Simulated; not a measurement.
# RbF3Co, PBE +U with spin-orbit coupling: a self-consistent calculation at fixed positions

Program: an electronic-structure code (development build), plane waves with its own PAW datasets. The cell is a known structure type with other elements put in, then strained and with its atoms displaced. It was generated, and needn't be a real material.

## Input

Lengths are in Å, energies in eV and positions fractional. Keys for the starting density, mixing and convergence are left out.

```yaml
crystal:
  lattice:
    - [4.288938, 0.01405, 0.014464]
    - [0.01405, 4.001815, -0.167754]
    - [0.014464, -0.167754, 4.239538]
  atoms:
    - { symbol: Rb, position: [0.997634, 0.036491, 0.989165] }
    - { symbol: F, position: [0.013722, 0.509728, 0.533932] }
    - { symbol: F, position: [0.545621, 0.003274, 0.488644] }
    - { symbol: F, position: [0.477714, 0.502078, 0.998328] }
    - { symbol: Co, position: [0.511251, 0.49619, 0.51321], spin: 3, spin_axis: [0.99999, 0.00328, 0.00337] }
kpoints:
  mp_grid: { grid: [4, 5, 4], shift: [0.0, 0.5, 0.5] }
magnetization:
  noncollinear: true
  spin_orbit: true
scf:
  occupations: { method: fermi_dirac }
hamiltonian:
  pseudopotentials: { kind: paw_fr }
  xc: pbe
  hubbard:
    projectors: all-electron-ortho-atomic
    sites: [{ species: Co, l: d, u_eff: 5.86 }]
basis:
  ecutwfc: 420
```

## Result

- Free energy: -10820.9819 eV per cell, -2164.1964 eV per atom (its zero depends on the PAW datasets)
- Energy extrapolated to zero smearing: -10820.9819 eV per cell
- Valence electrons: 47
- k-points at the start of the run: 80
- Spin: spinor wavefunctions
- Total spin moment of the cell: about (0.7, -2.9, -0.4) μB

Electrons near each atom are the smooth valence density's integral over a sphere (radii in Å: Rb 1.40, F 0.96, Co 1.39). The spheres may overlap, only waves up to 11 Å⁻¹ are summed, and the values aren't ionic charges. The spin moments are the program's own, under a smooth weight round each atom that overlaps its neighbours', so an atom can show some of a neighbour's spin and they needn't add up to the total.

| Atom | Electrons | Spin moment (x, y, z), μB |
|---|---|---|
| Rb 1 | 7.49 | 0.00, 0.00, 0.00 |
| F 2 | 6.71 | 0.03, -0.14, -0.02 |
| F 3 | 6.74 | 0.05, -0.22, -0.03 |
| F 4 | 6.72 | 0.04, -0.15, -0.02 |
| Co 5 | 16.18 | 0.63, -2.60, -0.36 |

Eigenvalues of the Hubbard occupation matrices (spin and orbital together):

- Co 5 3d: 0.03 0.06 0.08 1.00 1.00 1.00 1.00 1.00 1.00 1.00

Long-wave Fourier components of the smooth valence density, as its integral over the cell times exp(-iG·r), in electrons:

| h k l | d, Å | Re | Im |
|---|---|---|---|
| 1 0 0 | 4.289 | -14.2 | 1.44 |
| 0 0 1 | 4.229 | -14.3 | 2.52 |
| 0 1 0 | 3.992 | -14.5 | -1.28 |
| 0 1 -1 | 3.029 | 10.8 | 1.58 |
| 1 0 1 | 3.022 | 11.0 | -1.93 |
| 1 0 -1 | 3.000 | 10.8 | -3.42 |
| 1 1 0 | 2.933 | 11.0 | 1.72 |
| 1 -1 0 | 2.912 | 10.8 | 2.21 |
| 0 1 1 | 2.792 | 10.2 | -3.01 |
| 1 1 -1 | 2.474 | 6.06 | -2.19 |
| 1 -1 1 | 2.474 | 6.29 | 1.63 |
| 1 1 1 | 2.350 | 5.57 | -1.11 |
| 1 -1 -1 | 2.329 | 5.43 | 0.59 |
| 2 0 0 | 2.144 | 24.2 | -3.25 |

This state isn't known to be the ground state.
